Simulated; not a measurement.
# TaF3Ir2P, PBE: a self-consistent calculation at fixed positions

Program: an electronic-structure code (development build), plane waves with its own PAW datasets. The cell is a stack of two films. It was generated, and needn't be a real material.

## Input

Lengths are in Å, energies in eV and positions fractional. Keys for the starting density, mixing and convergence are left out.

```yaml
crystal:
  lattice:
    - [3.981658, 0.007265, -0.024393]
    - [-0.007265, -3.847351, 0.004866]
    - [-0.045089, -0.008994, 7.285843]
  atoms:
    - { symbol: Ta, position: [0.159719, 0.074036, 0.13603], spin: 0.0 }
    - { symbol: F, position: [0.650148, 0.069886, 0.134218], spin: 0.0 }
    - { symbol: F, position: [0.167956, 0.065384, 0.405045], spin: 0.0 }
    - { symbol: F, position: [0.159545, 0.557672, 0.128306], spin: 0.0 }
    - { symbol: Ir, position: [0.138748, 0.867875, 0.685143], spin: 1.0 }
    - { symbol: Ir, position: [0.6329, 0.356874, 0.67846], spin: 1.0 }
    - { symbol: P, position: [0.650584, 0.874163, 0.884273], spin: 0.0 }
kpoints:
  mp_grid: { grid: [5, 5, 3], shift: [0.0, 0.5, 0.0] }
magnetization:
  spin_polarized: true
scf:
  occupations: { method: gaussian, width: 0.0259 }
hamiltonian:
  pseudopotentials: { kind: paw }
  xc: pbe
basis:
  ecutwfc: 420
```

## Result

- Free energy: -36979.8944 eV per cell, -5282.8421 eV per atom (its zero depends on the PAW datasets)
- Energy extrapolated to zero smearing: -36979.8941 eV per cell
- Valence electrons: 73
- k-points at the start of the run: 38
- Spin: collinear, with every site's spin moment under 0.01 μB

Electrons near each atom are the smooth valence density's integral over a sphere (radii in Å: Ta 1.40, F 0.96, Ir 1.40, P 1.39). The spheres may overlap, only waves up to 11 Å⁻¹ are summed, and the values aren't ionic charges.

| Atom | Electrons |
|---|---|
| Ta 1 | 11.88 |
| F 2 | 6.88 |
| F 3 | 6.73 |
| F 4 | 6.86 |
| Ir 5 | 15.90 |
| Ir 6 | 15.89 |
| P 7 | 5.06 |

Long-wave Fourier components of the smooth valence density, as its integral over the cell times exp(-iG·r), in electrons:

| h k l | d, Å | Re | Im |
|---|---|---|---|
| 0 0 1 | 7.285 | 1.19 | 8.94 |
| 1 0 0 | 3.981 | 5.28 | -10.6 |
| 0 1 0 | 3.847 | 15.1 | -5.16 |
| 0 0 2 | 3.643 | -14.8 | -28.9 |
| 1 0 -1 | 3.512 | 8.15 | 6.30 |
| 1 0 1 | 3.476 | -8.85 | -4.53 |
| 0 1 1 | 3.405 | -3.86 | -5.05 |
| 0 1 -1 | 3.399 | 5.84 | 7.57 |
| 1 -1 0 | 2.772 | -1.89 | -17.2 |
| 1 1 0 | 2.762 | 15.9 | -0.47 |
| 1 0 -2 | 2.704 | 2.16 | 0.19 |
| 1 0 2 | 2.671 | -1.18 | -1.27 |
| 0 1 2 | 2.648 | -2.40 | 0.29 |
| 0 1 -2 | 2.642 | 2.54 | -0.51 |

This state isn't known to be the ground state.
